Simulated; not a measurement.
# Ge6ZrCo6, PBE: a self-consistent calculation at fixed positions

Program: an electronic-structure code (development build), plane waves with its own PAW datasets. The cell is a crystal's, with a point defect. It was generated, and needn't be a real material.

## Input

Lengths are in Å, energies in eV and positions fractional. Keys for the starting density, mixing and convergence are left out.

```yaml
crystal:
  lattice:
    - [2.483259, 4.29578, -0.010364]
    - [-2.479196, 4.293435, -0.006361]
    - [-0.006177, -0.014897, 7.642548]
  atoms:
    - { symbol: Ge, position: [0.320949, 0.353263, 0.988442] }
    - { symbol: Ge, position: [0.689038, 0.662647, 0.004558] }
    - { symbol: Ge, position: [0.010513, 0.985344, 0.340818] }
    - { symbol: Ge, position: [0.011734, 0.98772, 0.656871] }
    - { symbol: Zr, position: [0.996918, 0.998465, 0.988054] }
    - { symbol: Co, position: [0.494747, 0.497173, 0.250509] }
    - { symbol: Co, position: [0.519625, 0.983828, 0.248982] }
    - { symbol: Co, position: [0.001439, 0.485809, 0.255015] }
    - { symbol: Co, position: [0.012975, 0.480955, 0.751337] }
    - { symbol: Co, position: [0.490679, 0.996202, 0.750133] }
    - { symbol: Ge, position: [0.507762, 0.509497, 0.767513] }
    - { symbol: Ge, position: [0.33505, 0.332828, 0.491646] }
    - { symbol: Co, position: [0.653745, 0.668906, 0.485735] }
kpoints:
  mp_grid: { grid: [4, 4, 3], shift: [0.5, 0.0, 0.5] }
magnetization:
  spin_polarized: false
scf:
  occupations: { method: fermi_dirac }
  lower_state_search: "off"
hamiltonian:
  pseudopotentials: { kind: paw }
  xc: pbe
basis:
  ecutwfc: 420
```

## Result

- Free energy: -60710.0319 eV per cell, -4670.0025 eV per atom (its zero depends on the PAW datasets)
- Energy extrapolated to zero smearing: -60709.8359 eV per cell
- Valence electrons: 198
- k-points at the start of the run: 24
- Spin: not polarised

Electrons near each atom are the smooth valence density's integral over a sphere (radii in Å: Ge 1.40, Zr 1.40, Co 1.39). The spheres may overlap, only waves up to 11 Å⁻¹ are summed, and the values aren't ionic charges.

| Atom | Electrons |
|---|---|
| Ge 1 | 13.69 |
| Ge 2 | 13.64 |
| Ge 3 | 13.27 |
| Ge 4 | 13.38 |
| Zr 5 | 10.28 |
| Co 6 | 17.28 |
| Co 7 | 17.26 |
| Co 8 | 17.30 |
| Co 9 | 17.37 |
| Co 10 | 17.28 |
| Ge 11 | 13.78 |
| Ge 12 | 13.39 |
| Co 13 | 16.96 |

Long-wave Fourier components of the smooth valence density, as its integral over the cell times exp(-iG·r), in electrons:

| h k l | d, Å | Re | Im |
|---|---|---|---|
| 0 0 1 | 7.643 | -5.64 | -4.07 |
| 1 0 0 | 4.299 | -18.1 | 0.71 |
| 0 1 0 | 4.295 | -20.4 | 4.67 |
| 1 1 0 | 4.295 | -25.3 | -4.70 |
| 0 0 2 | 3.821 | -35.8 | 9.09 |
| 1 0 -1 | 3.752 | -5.40 | -5.16 |
| 1 1 -1 | 3.750 | -4.37 | 6.09 |
| 0 1 -1 | 3.745 | -7.35 | -7.35 |
| 0 1 1 | 3.743 | -2.86 | 1.49 |
| 1 0 1 | 3.741 | 2.92 | 3.55 |
| 1 1 1 | 3.738 | -1.63 | 1.77 |
| 1 0 -2 | 2.861 | -0.44 | 5.58 |
| 1 1 -2 | 2.860 | 6.36 | 0.37 |
| 0 1 -2 | 2.856 | -2.12 | 7.81 |

This state isn't known to be the ground state.
